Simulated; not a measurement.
# N2Ce, PBE0: a self-consistent calculation at fixed positions

Program: an electronic-structure code (development build), plane waves with its own PAW datasets. The cell is a crystal's, with a point defect. It was generated, and needn't be a real material.

## Input

Lengths are in Å, energies in eV and positions fractional. Keys for the starting density, mixing and convergence are left out.

```yaml
crystal:
  lattice:
    - [1.81759, 3.152702, 0.009258]
    - [-1.817775, 3.152808, 0.017418]
    - [-1.831199, 1.076423, 6.026287]
  atoms:
    - { symbol: "N", position: [0.231166, 0.54198, 0.726382] }
    - { symbol: "N", position: [0.748206, 0.477933, 0.283001] }
    - { symbol: Ce, position: [0.530077, 0.962316, 0.504135], spin: 1.0 }
kpoints:
  mp_grid: { grid: [6, 6, 3], shift: [0, 0, 0] }
magnetization:
  spin_polarized: true
scf:
  occupations: { method: fermi_dirac }
hamiltonian:
  pseudopotentials: { kind: paw }
  xc: pbe0
basis:
  ecutwfc: 420
```

## Result

- Free energy: -7342.9976 eV per cell, -2447.6659 eV per atom (its zero depends on the PAW datasets)
- Energy extrapolated to zero smearing: -7342.9974 eV per cell
- Valence electrons: 22
- k-points at the start of the run: 56
- Spin: collinear
- Total spin moment of the cell: about 2.0 μB

Electrons near each atom are the smooth valence density's integral over a sphere (radii in Å: N 1.02, Ce 1.40). The spheres may overlap, only waves up to 11 Å⁻¹ are summed, and the values aren't ionic charges. The spin moments are the program's own, from other spheres that don't overlap.

| Atom | Electrons | Spin moment, μB |
|---|---|---|
| N 1 | 4.52 | 0.87 |
| N 2 | 4.52 | 0.87 |
| Ce 3 | 9.23 | -0.01 |

Long-wave Fourier components of the smooth valence density, as its integral over the cell times exp(-iG·r), in electrons:

| h k l | d, Å | Re | Im |
|---|---|---|---|
| 0 0 1 | 6.018 | -10.6 | 0.28 |
| 0 1 1 | 3.107 | -4.68 | -0.95 |
| 1 0 0 | 3.103 | -4.14 | 0.87 |
| 1 1 0 | 3.101 | -3.60 | -0.22 |
| 0 0 2 | 3.009 | -1.88 | 0.15 |
| 1 1 1 | 2.984 | -2.24 | 0.27 |
| 1 0 -1 | 2.973 | -2.30 | -1.42 |
| 0 1 0 | 2.966 | -2.29 | 1.53 |
| 0 1 2 | 2.593 | 9.08 | -0.17 |
| 1 0 1 | 2.583 | 8.95 | -0.42 |
| 1 1 -1 | 2.574 | 8.73 | 0.42 |
| 1 1 2 | 2.385 | -1.49 | -0.07 |
| 1 0 -2 | 2.373 | -0.94 | 0.39 |
| 0 1 -1 | 2.364 | -0.48 | -0.60 |

This state isn't known to be the ground state. A hybrid can settle in a wrong state on a partly filled d or f shell, so these values are doubtful.
